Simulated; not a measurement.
# I2Sb2Se4Mn2, r2SCAN +U: a self-consistent calculation at fixed positions

Program: an electronic-structure code (development build), plane waves with its own PAW datasets. The cell is a slab in vacuum. It was generated, and needn't be a real material.

## Input

Lengths are in Å, energies in eV and positions fractional. Keys for the starting density, mixing and convergence are left out.

```yaml
crystal:
  lattice:
    - [10.565573, 0.0, 0.0]
    - [-0.51878, 7.01303, 0.0]
    - [0.0, 0.0, 12.768298]
  atoms:
    - { symbol: I, position: [0.11338, 0.683939, 0.069212], spin: 0.0 }
    - { symbol: I, position: [0.00593, 0.183863, 0.185757], spin: 0.0 }
    - { symbol: Sb, position: [0.749721, 0.520292, 0.158713], spin: 0.0 }
    - { symbol: Sb, position: [0.357402, 0.372682, 0.101351], spin: 0.0 }
    - { symbol: Se, position: [0.341232, 0.037637, 0.20994], spin: 0.0 }
    - { symbol: Se, position: [0.75507, 0.835824, 0.035609], spin: 0.0 }
    - { symbol: Se, position: [0.544818, 0.596727, 0.238429], spin: 0.0 }
    - { symbol: Se, position: [0.564881, 0.260411, 0.014795], spin: 0.0 }
    - { symbol: Mn, position: [0.552162, 0.94805, 0.12169], spin: 4.5 }
    - { symbol: Mn, position: [0.110814, 0.874414, 0.26206], spin: 4.5 }
kpoints:
  mp_grid: { grid: [2, 3, 1], shift: [0.5, 0.5, 0.0] }
magnetization:
  spin_polarized: true
scf:
  occupations: { method: gaussian, width: 0.0415 }
hamiltonian:
  pseudopotentials: { kind: paw }
  xc: r2scan
  hubbard:
    projectors: all-electron-ortho-atomic
    sites: [{ species: Mn, l: d, u_eff: 4.48 }]
basis:
  ecutwfc: 500
```

## Result

- Free energy: -57774.3814 eV per cell, -5777.4381 eV per atom (its zero depends on the PAW datasets)
- Energy extrapolated to zero smearing: -57774.3814 eV per cell
- Valence electrons: 158
- k-points at the start of the run: 3
- Spin: collinear
- Total spin moment of the cell: about 10.0 μB

Electrons near each atom are the smooth valence density's integral over a sphere (radii in Å: I 1.40, Sb 1.40, Se 1.40, Mn 1.40). The spheres may overlap, only waves up to 11 Å⁻¹ are summed, and the values aren't ionic charges. The spin moments are the program's own, from other spheres that don't overlap.

| Atom | Electrons | Spin moment, μB |
|---|---|---|
| I 1 | 15.09 | -0.02 |
| I 2 | 15.11 | -0.02 |
| Sb 3 | 12.89 | 0.02 |
| Sb 4 | 12.82 | 0.03 |
| Se 5 | 15.00 | -0.03 |
| Se 6 | 14.89 | -0.03 |
| Se 7 | 15.01 | 0.00 |
| Se 8 | 14.97 | -0.03 |
| Mn 9 | 13.77 | 4.54 |
| Mn 10 | 13.63 | 4.65 |

Long-wave Fourier components of the smooth valence density, as its integral over the cell times exp(-iG·r), in electrons:

| h k l | d, Å | Re | Im |
|---|---|---|---|
| 0 0 1 | 12.768 | 86.2 | -103 |
| 1 0 0 | 10.537 | -19.9 | 0.31 |
| 1 0 1 | 8.127 | -26.2 | 18.8 |
| 1 0 -1 | 8.127 | -6.60 | 3.31 |
| 0 1 0 | 7.013 | 9.23 | 9.00 |
| 0 0 2 | 6.384 | -14.7 | -76.0 |
| 0 1 1 | 6.147 | 8.06 | -7.91 |
| 0 1 -1 | 6.147 | -7.29 | 9.21 |
| 1 -1 0 | 6.048 | 14.8 | -25.0 |
| 1 1 0 | 5.649 | -0.52 | 0.90 |
| 1 -1 1 | 5.465 | -14.6 | -23.3 |
| 1 -1 -1 | 5.465 | 16.6 | 4.83 |
| 1 0 2 | 5.460 | -5.91 | 29.8 |
| 1 0 -2 | 5.460 | -9.45 | 9.52 |

This state isn't known to be the ground state.
